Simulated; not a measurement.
# Li16Cl15S, r2SCAN: a self-consistent calculation at fixed positions

Program: an electronic-structure code (development build), plane waves with its own PAW datasets. The cell is a crystal's, with a point defect. It was generated, and needn't be a real material.

## Input

Lengths are in Å, energies in eV and positions fractional. Keys for the starting density, mixing and convergence are left out.

```yaml
crystal:
  lattice:
    - [-5.2091643, 5.2091643, 5.2091643]
    - [5.2091643, -5.2091643, 5.2091643]
    - [5.2091643, 5.2091643, -5.2091643]
  atoms:
    - { symbol: Li, position: [0.997151015, 0.997151015, 0.0] }
    - { symbol: Li, position: [0.997151015, 0.25, 0.747151015] }
    - { symbol: Li, position: [0.0, 0.5, 0.5] }
    - { symbol: Li, position: [0.0, 0.75, 0.25] }
    - { symbol: Li, position: [0.25, 0.997151015, 0.747151015] }
    - { symbol: Li, position: [0.25, 0.25, 0.5] }
    - { symbol: Li, position: [0.25, 0.502848985, 0.252848985] }
    - { symbol: Li, position: [0.25, 0.75, 0.0] }
    - { symbol: Li, position: [0.5, 0.0, 0.5] }
    - { symbol: Li, position: [0.502848985, 0.25, 0.252848985] }
    - { symbol: Li, position: [0.502848985, 0.502848985, 0.0] }
    - { symbol: Li, position: [0.5, 0.75, 0.75] }
    - { symbol: Li, position: [0.75, 0.0, 0.25] }
    - { symbol: Li, position: [0.75, 0.25, 0.0] }
    - { symbol: Li, position: [0.75, 0.5, 0.75] }
    - { symbol: Li, position: [0.75, 0.75, 0.5] }
    - { symbol: Cl, position: [0.5, 0.5, 0.5] }
    - { symbol: Cl, position: [0.5, 0.75, 0.25] }
    - { symbol: Cl, position: [0.5, 0.0, 0.0] }
    - { symbol: Cl, position: [0.5, 0.25, 0.75] }
    - { symbol: Cl, position: [0.75, 0.5, 0.25] }
    - { symbol: Cl, position: [0.75, 0.75, 0.0] }
    - { symbol: Cl, position: [0.75, 0.0, 0.75] }
    - { symbol: Cl, position: [0.75, 0.25, 0.5] }
    - { symbol: Cl, position: [0.0, 0.5, 0.0] }
    - { symbol: Cl, position: [0.0, 0.75, 0.75] }
    - { symbol: Cl, position: [0.0, 0.0, 0.5] }
    - { symbol: Cl, position: [0.0, 0.25, 0.25] }
    - { symbol: Cl, position: [0.25, 0.5, 0.75] }
    - { symbol: Cl, position: [0.25, 0.75, 0.5] }
    - { symbol: Cl, position: [0.25, 0.0, 0.25] }
    - { symbol: S, position: [0.25, 0.25, 0.0], spin: 1.0 }
kpoints:
  mp_grid: { grid: [3, 3, 3], shift: [0.5, 0.5, 0.5] }
magnetization:
  spin_polarized: true
scf:
  occupations: { method: fermi_dirac }
hamiltonian:
  pseudopotentials: { kind: paw }
  xc: r2scan
basis:
  ecutwfc: 500
```

## Result

- Free energy: -20503.3268 eV per cell, -640.7290 eV per atom (its zero depends on the PAW datasets)
- Energy extrapolated to zero smearing: -20503.3127 eV per cell
- Valence electrons: 159
- k-points at the start of the run: 14 (the crystal's symmetry wasn't imposed)
- Spin: collinear
- Total spin moment of the cell: about 1.0 μB

Electrons near each atom are the smooth valence density's integral over a sphere (radii in Å: Li 1.40, Cl 1.28, S 1.32). The spheres may overlap, only waves up to 11 Å⁻¹ are summed, and the values aren't ionic charges. The spin moments are the program's own, from other spheres that don't overlap.

| Atom | Electrons | Spin moment, μB |
|---|---|---|
| Li 1 | 2.57 | 0.02 |
| Li 2 | 2.60 | 0.00 |
| Li 3 | 2.57 | 0.00 |
| Li 4 | 2.57 | 0.00 |
| Li 5 | 2.60 | 0.00 |
| Li 6 | 2.57 | 0.00 |
| Li 7 | 2.60 | 0.00 |
| Li 8 | 2.57 | 0.00 |
| Li 9 | 2.57 | 0.00 |
| Li 10 | 2.60 | 0.00 |
| Li 11 | 2.57 | 0.02 |
| Li 12 | 2.57 | 0.00 |
| Li 13 | 2.57 | 0.00 |
| Li 14 | 2.57 | 0.00 |
| Li 15 | 2.57 | 0.00 |
| Li 16 | 2.57 | 0.00 |
| Cl 17 | 6.27 | 0.00 |
| Cl 18 | 6.27 | 0.01 |
| Cl 19 | 6.27 | 0.00 |
| Cl 20 | 6.27 | 0.01 |
| Cl 21 | 6.27 | 0.01 |
| Cl 22 | 6.27 | 0.00 |
| Cl 23 | 6.27 | 0.01 |
| Cl 24 | 6.27 | 0.00 |
| Cl 25 | 6.27 | 0.00 |
| Cl 26 | 6.27 | 0.01 |
| Cl 27 | 6.27 | 0.00 |
| Cl 28 | 6.27 | 0.01 |
| Cl 29 | 6.27 | 0.01 |
| Cl 30 | 6.27 | 0.00 |
| Cl 31 | 6.27 | 0.01 |
| S 32 | 5.13 | 0.60 |

Long-wave Fourier components of the smooth valence density, as its integral over the cell times exp(-iG·r), in electrons:

| h k l | d, Å | Re | Im |
|---|---|---|---|
| 0 0 1 | 7.367 | -1.19 | 0.00 |
| 0 1 0 | 7.367 | 0.00 | 1.17 |
| 0 1 -1 | 7.367 | 0.00 | 1.17 |
| 1 0 0 | 7.367 | 0.00 | 1.17 |
| 1 0 -1 | 7.367 | 0.00 | 1.17 |
| 1 -1 0 | 7.367 | -1.19 | 0.00 |
| 1 1 -1 | 5.209 | 0.83 | 0.00 |
| 1 -1 1 | 5.209 | -1.10 | 0.00 |
| 1 -1 -1 | 5.209 | -1.10 | 0.00 |
| 0 1 1 | 4.253 | 0.00 | 1.20 |
| 0 1 -2 | 4.253 | 0.00 | 1.20 |
| 0 2 -1 | 4.253 | 1.06 | 0.00 |
| 1 0 1 | 4.253 | 0.00 | 1.20 |
| 1 1 0 | 4.253 | 1.06 | 0.00 |

This state isn't known to be the ground state.
